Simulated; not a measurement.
# Fe8Ti4, r2SCAN: a self-consistent calculation at fixed positions

Program: an electronic-structure code (development build), plane waves with its own PAW datasets. The cell matches entry 1539904 of the Crystallography Open Database, at 0.976 times its volume per atom.

## Input

Lengths are in Å, energies in eV and positions fractional. Keys for the starting density, mixing and convergence are left out.

```yaml
crystal:
  lattice:
    - [4.757532, 0.0, 0.0]
    - [-2.378766, 4.120146, 0.0]
    - [0.0, 0.0, 7.770173]
  atoms:
    - { symbol: Fe, position: [0.0, 0.0, 0.0] }
    - { symbol: Fe, position: [0.0, 0.0, 0.5] }
    - { symbol: Ti, position: [0.3333, 0.6667, 0.0647] }
    - { symbol: Ti, position: [0.6666, 0.3333, 0.5647] }
    - { symbol: Ti, position: [0.3333, 0.6667, 0.4353] }
    - { symbol: Ti, position: [0.6667, 0.3334, 0.9353] }
    - { symbol: Fe, position: [0.8295, 0.659, 0.25] }
    - { symbol: Fe, position: [0.1705, 0.8295, 0.75] }
    - { symbol: Fe, position: [0.341, 0.1705, 0.25] }
    - { symbol: Fe, position: [0.1705, 0.341, 0.75] }
    - { symbol: Fe, position: [0.8295, 0.1705, 0.25] }
    - { symbol: Fe, position: [0.659, 0.8295, 0.75] }
kpoints:
  mp_grid: { grid: [5, 5, 3], shift: [0.0, 0.0, 0.5] }
magnetization:
  spin_polarized: false
scf:
  occupations: { method: fermi_dirac, width: 0.0224 }
  lower_state_search: "off"
hamiltonian:
  pseudopotentials: { kind: paw }
  xc: r2scan
basis:
  ecutwfc: 500
```

## Result

- Free energy: -45902.8402 eV per cell, -3825.2367 eV per atom (its zero depends on the PAW datasets)
- Energy extrapolated to zero smearing: -45902.8234 eV per cell
- Valence electrons: 176
- k-points at the start of the run: 24
- Spin: not polarised

Electrons near each atom are the smooth valence density's integral over a sphere (radii in Å: Fe 1.40, Ti 1.40). The spheres may overlap, only waves up to 11 Å⁻¹ are summed, and the values aren't ionic charges.

| Atom | Electrons |
|---|---|
| Fe 1 | 16.18 |
| Fe 2 | 16.18 |
| Ti 3 | 10.92 |
| Ti 4 | 10.92 |
| Ti 5 | 10.92 |
| Ti 6 | 10.92 |
| Fe 7 | 16.23 |
| Fe 8 | 16.23 |
| Fe 9 | 16.23 |
| Fe 10 | 16.23 |
| Fe 11 | 16.23 |
| Fe 12 | 16.23 |

Long-wave Fourier components of the smooth valence density, as its integral over the cell times exp(-iG·r), in electrons:

| h k l | d, Å | Re | Im |
|---|---|---|---|
| 0 1 0 | 4.120 | 19.7 | 0.00 |
| 1 0 0 | 4.120 | 19.7 | 0.00 |
| 1 -1 0 | 4.120 | 19.7 | -0.01 |
| 0 0 2 | 3.885 | -28.1 | 0.00 |
| 0 1 1 | 3.640 | -11.7 | 0.00 |
| 0 1 -1 | 3.640 | 11.7 | 0.00 |
| 1 0 1 | 3.640 | 11.7 | 0.00 |
| 1 0 -1 | 3.640 | -11.7 | 0.00 |
| 1 -1 1 | 3.640 | -11.7 | 0.00 |
| 1 -1 -1 | 3.640 | 11.7 | 0.00 |
| 0 1 2 | 2.827 | 3.48 | 0.00 |
| 0 1 -2 | 2.827 | 3.48 | 0.00 |
| 1 0 2 | 2.827 | 3.48 | 0.00 |
| 1 0 -2 | 2.827 | 3.48 | 0.00 |

This state isn't known to be the ground state.
